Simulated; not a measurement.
# Sb2Au2Na4, ωPBEh: a self-consistent calculation at fixed positions

Program: an electronic-structure code (development build), plane waves with its own PAW datasets. The cell is strained, with displaced atoms. It was generated, and needn't be a real material.

## Input

Lengths are in Å, energies in eV and positions fractional. Keys for the starting density, mixing and convergence are left out.

```yaml
crystal:
  lattice:
    - [4.590716, 3.697286, 0.014255]
    - [4.621081, -3.734545, -0.001784]
    - [-0.00785, -0.012389, -6.018389]
  atoms:
    - { symbol: Sb, position: [0.238018, 0.802154, 0.707843] }
    - { symbol: Sb, position: [0.792733, 0.230043, 0.248082] }
    - { symbol: Au, position: [0.478413, 0.514875, 0.967709] }
    - { symbol: Au, position: [0.486466, 0.477458, 0.515167] }
    - { symbol: Na, position: [0.647604, 0.99333, 0.730906] }
    - { symbol: Na, position: [0.337032, 0.983155, 0.27432] }
    - { symbol: Na, position: [0.020511, 0.648843, 0.28488] }
    - { symbol: Na, position: [0.051729, 0.312583, 0.741249] }
kpoints:
  mp_grid: { grid: [2, 2, 2], shift: [0, 0, 0] }
magnetization:
  spin_polarized: false
scf:
  occupations: { method: fermi_dirac }
hamiltonian:
  pseudopotentials: { kind: paw }
  xc: wpbeh
basis:
  ecutwfc: 420
```

## Result

The hybrid ran on the mesh above. Its free energy and density were then corrected to a 3×3×3 mesh, by adding the change that a PBE run showed between the two meshes.

- Free energy: -45203.8386 eV per cell, -5650.4798 eV per atom (its zero depends on the PAW datasets)
- Valence electrons: 104
- k-points at the start of the run: 8
- Spin: not polarised

Electrons near each atom are the smooth valence density's integral over a sphere (radii in Å: Sb 1.40, Au 1.40, Na 1.40). The spheres may overlap, only waves up to 11 Å⁻¹ are summed, and the values aren't ionic charges.

| Atom | Electrons |
|---|---|
| Sb 1 | 13.43 |
| Sb 2 | 13.19 |
| Au 3 | 17.93 |
| Au 4 | 18.02 |
| Na 5 | 8.27 |
| Na 6 | 8.27 |
| Na 7 | 8.27 |
| Na 8 | 8.23 |

Long-wave Fourier components of the smooth valence density, as the integral over the cell of the density times exp(-iG·r), in electrons:

| h k l | d, Å | Re | Im |
|---|---|---|---|
| 0 0 1 | 6.018 | -7.93 | 4.69 |
| 0 1 0 | 5.807 | -19.0 | -1.14 |
| 1 0 0 | 5.761 | -21.9 | -8.06 |
| 1 1 0 | 4.606 | 36.4 | -0.53 |
| 0 1 1 | 4.182 | -10.1 | -1.26 |
| 0 1 -1 | 4.176 | 6.65 | 0.10 |
| 1 0 -1 | 4.172 | -12.2 | 10.3 |
| 1 0 1 | 4.151 | 10.6 | -4.28 |
| 1 -1 0 | 3.716 | -6.06 | 4.45 |
| 1 1 -1 | 3.662 | -0.55 | -3.23 |
| 1 1 1 | 3.653 | -0.15 | -1.89 |
| 1 -1 -1 | 3.168 | 19.5 | -2.99 |
| 1 -1 1 | 3.156 | -11.8 | 13.5 |
| 0 0 2 | 3.009 | -19.6 | 0.20 |

This state isn't known to be the ground state.
